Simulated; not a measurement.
# Cr3Re12, BLYP: a self-consistent calculation at fixed positions

Program: an electronic-structure code (development build), plane waves with its own PAW datasets. The cell is a known structure type with other elements put in, at an estimated volume. It was generated, and needn't be a real material.

## Input

Lengths are in Å, energies in eV and positions fractional. Keys for the starting density, mixing and convergence are left out.

```yaml
crystal:
  lattice:
    - [5.248051, 0.0, 0.0]
    - [2.624026, -8.859534, 0.0]
    - [0.93496, 0.0, -5.115797]
  atoms:
    - { symbol: Cr, position: [0.28855, 0.2735, 0.1911] }
    - { symbol: Cr, position: [0.56205, 0.7265, 0.1911] }
    - { symbol: Re, position: [0.2655, 0.0, 0.0048] }
    - { symbol: Cr, position: [0.7728, 0.0, 0.8505] }
    - { symbol: Re, position: [0.6177, 0.0, 0.3647] }
    - { symbol: Re, position: [0.8149, 0.2366, 0.0771] }
    - { symbol: Re, position: [0.0515, 0.7634, 0.0771] }
    - { symbol: Re, position: [0.4526, 0.2454, 0.6757] }
    - { symbol: Re, position: [0.698, 0.7546, 0.6757] }
    - { symbol: Re, position: [0.0236, 0.153, 0.5442] }
    - { symbol: Re, position: [0.1766, 0.847, 0.5442] }
    - { symbol: Re, position: [0.8379, 0.4672, 0.4379] }
    - { symbol: Re, position: [0.3051, 0.5328, 0.4379] }
    - { symbol: Re, position: [0.9929, 0.4924, 0.924] }
    - { symbol: Re, position: [0.4853, 0.5076, 0.924] }
kpoints:
  mp_grid: { grid: [4, 2, 4], shift: [0.5, 0.5, 0.5] }
magnetization:
  spin_polarized: false
scf:
  occupations: { method: fermi_dirac }
  lower_state_search: "off"
hamiltonian:
  pseudopotentials: { kind: paw }
  xc: blyp
basis:
  ecutwfc: 420
```

## Result

- Free energy: -140861.0236 eV per cell, -9390.7349 eV per atom (its zero depends on the PAW datasets)
- Energy extrapolated to zero smearing: -140860.7461 eV per cell
- Valence electrons: 222
- k-points at the start of the run: 16
- Spin: not polarised

Electrons near each atom are the smooth valence density's integral over a sphere (radii in Å: Cr 1.40, Re 1.40). The spheres may overlap, only waves up to 11 Å⁻¹ are summed, and the values aren't ionic charges.

| Atom | Electrons |
|---|---|
| Cr 1 | 13.80 |
| Cr 2 | 13.80 |
| Re 3 | 13.57 |
| Cr 4 | 13.99 |
| Re 5 | 13.60 |
| Re 6 | 13.68 |
| Re 7 | 13.68 |
| Re 8 | 13.63 |
| Re 9 | 13.63 |
| Re 10 | 13.71 |
| Re 11 | 13.71 |
| Re 12 | 13.71 |
| Re 13 | 13.71 |
| Re 14 | 13.83 |
| Re 15 | 13.83 |

Long-wave Fourier components of the smooth valence density, as its integral over the cell times exp(-iG·r), in electrons:

| h k l | d, Å | Re | Im |
|---|---|---|---|
| 0 1 0 | 8.860 | 1.26 | 0.00 |
| 0 0 1 | 5.116 | 6.39 | -3.36 |
| 1 0 0 | 4.957 | -2.09 | 1.82 |
| 1 1 0 | 4.957 | -2.08 | 1.82 |
| 0 1 1 | 4.430 | -1.18 | 4.95 |
| 0 1 -1 | 4.430 | -1.18 | -4.95 |
| 0 2 0 | 4.430 | 2.54 | 0.00 |
| 1 0 1 | 3.913 | -7.50 | 6.37 |
| 1 1 1 | 3.913 | -7.50 | 6.37 |
| 1 2 0 | 3.887 | 6.62 | 6.98 |
| 1 -1 0 | 3.887 | 6.62 | 6.98 |
| 0 2 1 | 3.349 | 1.10 | 11.3 |
| 0 2 -1 | 3.349 | 1.10 | -11.3 |
| 1 2 1 | 3.319 | 5.70 | 3.28 |

This state isn't known to be the ground state.
